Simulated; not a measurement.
# NiI2, HSE06: a self-consistent calculation at fixed positions

Program: an electronic-structure code (development build), plane waves with its own PAW datasets. The cell is a known structure type with other elements put in, then strained and with its atoms displaced. It was generated, and needn't be a real material.

## Input

Lengths are in Å, energies in eV and positions fractional. Keys for the starting density, mixing and convergence are left out.

```yaml
crystal:
  lattice:
    - [2.081111, 3.587252, -0.017555]
    - [-2.051298, 3.57004, -0.018757]
    - [0.002009, -0.035027, 6.925875]
  atoms:
    - { symbol: Ni, position: [0.048, 0.962535, 0.030986], spin: 2.0 }
    - { symbol: I, position: [0.363178, 0.279196, 0.277784], spin: 0.0 }
    - { symbol: I, position: [0.700282, 0.560648, 0.781418], spin: 0.0 }
kpoints:
  mp_grid: { grid: [3, 3, 2], shift: [0, 0, 0] }
magnetization:
  spin_polarized: true
scf:
  occupations: { method: fermi_dirac, width: 0.0212 }
hamiltonian:
  pseudopotentials: { kind: paw }
  xc: hse06
basis:
  ecutwfc: 420
```

## Result

The hybrid ran on the mesh above. Its free energy and density were then corrected to a 5×5×3 mesh, by adding the change that a PBE run showed between the two meshes.

- Free energy: -20874.1586 eV per cell, -6958.0529 eV per atom (its zero depends on the PAW datasets)
- Valence electrons: 52
- k-points at the start of the run: 10
- Spin: collinear
- Total spin moment of the cell: about 2.0 μB

Electrons near each atom are the smooth valence density's integral over a sphere (radii in Å: Ni 1.38, I 1.40). The spheres may overlap, only waves up to 11 Å⁻¹ are summed, and the values aren't ionic charges. The spin moments are the program's own, from other spheres that don't overlap.

| Atom | Electrons | Spin moment, μB |
|---|---|---|
| Ni 1 | 16.77 | 1.62 |
| I 2 | 15.06 | 0.14 |
| I 3 | 15.07 | 0.13 |

Long-wave Fourier components of the smooth valence density, as its integral over the cell times exp(-iG·r), in electrons:

| h k l | d, Å | Re | Im |
|---|---|---|---|
| 0 0 1 | 6.926 | 16.8 | -3.30 |
| 1 0 0 | 3.592 | 2.65 | -2.04 |
| 1 1 0 | 3.578 | 6.35 | -3.48 |
| 0 1 0 | 3.566 | 1.16 | -3.72 |
| 0 0 2 | 3.463 | -7.88 | 2.81 |
| 1 0 -1 | 3.194 | 32.1 | -1.72 |
| 1 1 -1 | 3.192 | -3.89 | -7.66 |
| 1 0 1 | 3.183 | -5.19 | 0.44 |
| 0 1 -1 | 3.178 | 25.0 | 16.0 |
| 1 1 1 | 3.166 | 32.7 | -1.27 |
| 0 1 1 | 3.163 | -1.97 | -4.63 |
| 1 1 -2 | 2.501 | 16.0 | 7.43 |
| 1 0 -2 | 2.498 | 20.6 | 2.53 |
| 0 1 -2 | 2.491 | 16.9 | 15.5 |

This state isn't known to be the ground state.
